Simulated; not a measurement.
# I2PH2, PBE: a self-consistent calculation at fixed positions

Program: an electronic-structure code (development build), plane waves with its own PAW datasets. The cell is a known structure type with other elements put in, then strained and with its atoms displaced. It was generated, and needn't be a real material.

## Input

Lengths are in Å, energies in eV and positions fractional. Keys for the starting density, mixing and convergence are left out.

```yaml
crystal:
  lattice:
    - [-3.911177, -0.046193, 2.514239]
    - [3.832995, -0.082194, 2.393785]
    - [-0.071273, 6.581735, 2.277195]
  atoms:
    - { symbol: I, position: [0.116521, 0.115753, 0.271833] }
    - { symbol: I, position: [0.370165, 0.383574, 0.739998] }
    - { symbol: P, position: [0.996172, 0.99547, 0.991382] }
    - { symbol: H, position: [0.765502, 0.977432, 0.007819] }
    - { symbol: H, position: [0.981597, 0.756025, 0.004271] }
kpoints:
  mp_grid: { grid: [5, 5, 3], shift: [0.0, 0.5, 0.0] }
magnetization:
  spin_polarized: false
scf:
  occupations: { method: fermi_dirac, width: 0.0746 }
  lower_state_search: "off"
hamiltonian:
  pseudopotentials: { kind: paw }
  xc: pbe
basis:
  ecutwfc: 420
```

## Result

- Free energy: -15804.0035 eV per cell, -3160.8007 eV per atom (its zero depends on the PAW datasets)
- Energy extrapolated to zero smearing: -15803.9664 eV per cell
- Valence electrons: 41
- k-points at the start of the run: 38
- Spin: not polarised

Electrons near each atom are the smooth valence density's integral over a sphere (radii in Å: I 1.40, P 1.39, H 0.66). The spheres may overlap, only waves up to 11 Å⁻¹ are summed, and the values aren't ionic charges.

| Atom | Electrons |
|---|---|
| I 1 | 15.30 |
| I 2 | 15.32 |
| P 3 | 6.43 |
| H 4 | 1.13 |
| H 5 | 1.11 |

Long-wave Fourier components of the smooth valence density, as its integral over the cell times exp(-iG·r), in electrons:

| h k l | d, Å | Re | Im |
|---|---|---|---|
| 0 0 1 | 6.639 | 2.76 | 0.21 |
| 1 0 0 | 4.052 | 4.43 | -16.4 |
| 1 0 1 | 3.961 | 3.63 | -14.7 |
| 0 1 0 | 3.958 | 3.60 | -15.4 |
| 1 -1 0 | 3.870 | 27.2 | 0.94 |
| 0 1 1 | 3.849 | 2.83 | -15.2 |
| 1 -1 1 | 3.359 | -0.57 | 0.08 |
| 1 -1 -1 | 3.328 | 1.33 | -0.21 |
| 0 0 2 | 3.319 | -17.9 | 1.76 |
| 1 0 -1 | 3.109 | 1.30 | 17.0 |
| 0 1 -1 | 3.078 | 1.86 | 17.5 |
| 1 0 2 | 2.989 | 3.00 | 17.6 |
| 0 1 2 | 2.929 | 3.46 | 16.7 |
| 1 -1 2 | 2.533 | -15.2 | 0.68 |

This state isn't known to be the ground state.
